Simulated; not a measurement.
# La2Fe2Ge6, r2SCAN: a self-consistent calculation at fixed positions

Program: an electronic-structure code (development build), plane waves with its own PAW datasets. The cell is strained, with displaced atoms. It was generated, and needn't be a real material.

## Input

Lengths are in Å, energies in eV and positions fractional. Keys for the starting density, mixing and convergence are left out.

```yaml
crystal:
  lattice:
    - [-2.414151, 6.595202, 4.936345]
    - [4.396906, -0.109808, -0.044643]
    - [2.194535, 2.096031, -4.89804]
  atoms:
    - { symbol: La, position: [0.002385, 0.961675, 0.932949] }
    - { symbol: La, position: [0.458696, 0.904321, 0.496528] }
    - { symbol: Fe, position: [0.357033, 0.706701, 0.027899] }
    - { symbol: Fe, position: [0.834433, 0.625917, 0.542985] }
    - { symbol: Ge, position: [0.232778, 0.399521, 0.359598] }
    - { symbol: Ge, position: [0.688914, 0.474375, 0.837322] }
    - { symbol: Ge, position: [0.344104, 0.220884, 0.882979] }
    - { symbol: Ge, position: [0.897121, 0.323904, 0.331945] }
    - { symbol: Ge, position: [0.146462, 0.744406, 0.597787] }
    - { symbol: Ge, position: [0.634709, 0.710387, 0.122346] }
kpoints:
  mp_grid: { grid: [3, 5, 4], shift: [0.0, 0.0, 0.5] }
magnetization:
  spin_polarized: false
scf:
  occupations: { method: fermi_dirac }
  lower_state_search: "off"
hamiltonian:
  pseudopotentials: { kind: paw }
  xc: r2scan
basis:
  ecutwfc: 500
```

## Result

- Free energy: -47318.9977 eV per cell, -4731.8998 eV per atom (its zero depends on the PAW datasets)
- Energy extrapolated to zero smearing: -47318.8976 eV per cell
- Valence electrons: 138
- k-points at the start of the run: 30
- Spin: not polarised

Electrons near each atom are the smooth valence density's integral over a sphere (radii in Å: La 1.40, Fe 1.40, Ge 1.40). The spheres may overlap, only waves up to 11 Å⁻¹ are summed, and the values aren't ionic charges.

| Atom | Electrons |
|---|---|
| La 1 | 8.29 |
| La 2 | 8.44 |
| Fe 3 | 16.41 |
| Fe 4 | 15.98 |
| Ge 5 | 13.27 |
| Ge 6 | 13.24 |
| Ge 7 | 13.30 |
| Ge 8 | 12.96 |
| Ge 9 | 13.15 |
| Ge 10 | 13.14 |

Long-wave Fourier components of the smooth valence density, as the integral over the cell of the density times exp(-iG·r), in electrons:

| h k l | d, Å | Re | Im |
|---|---|---|---|
| 1 0 0 | 7.959 | -2.59 | -5.80 |
| 0 0 1 | 5.190 | 0.06 | 1.38 |
| 1 0 -1 | 4.884 | -27.0 | -2.78 |
| 1 -1 -1 | 4.037 | -16.4 | 3.84 |
| 2 0 0 | 3.979 | -22.6 | 16.4 |
| 0 1 0 | 3.976 | -28.2 | 19.7 |
| 1 0 1 | 3.955 | -25.4 | -5.79 |
| 1 -1 0 | 3.902 | 2.49 | -6.85 |
| 0 1 1 | 3.780 | 3.43 | 5.30 |
| 2 0 -1 | 3.574 | -1.73 | 2.98 |
| 2 -1 -1 | 3.443 | 3.55 | 1.20 |
| 1 1 0 | 3.289 | -6.00 | -19.4 |
| 2 -1 0 | 3.168 | 10.8 | -0.83 |
| 1 1 1 | 3.013 | 8.57 | -3.22 |

This state isn't known to be the ground state. Spin polarisation was switched off, and a magnetic state may lie much lower.
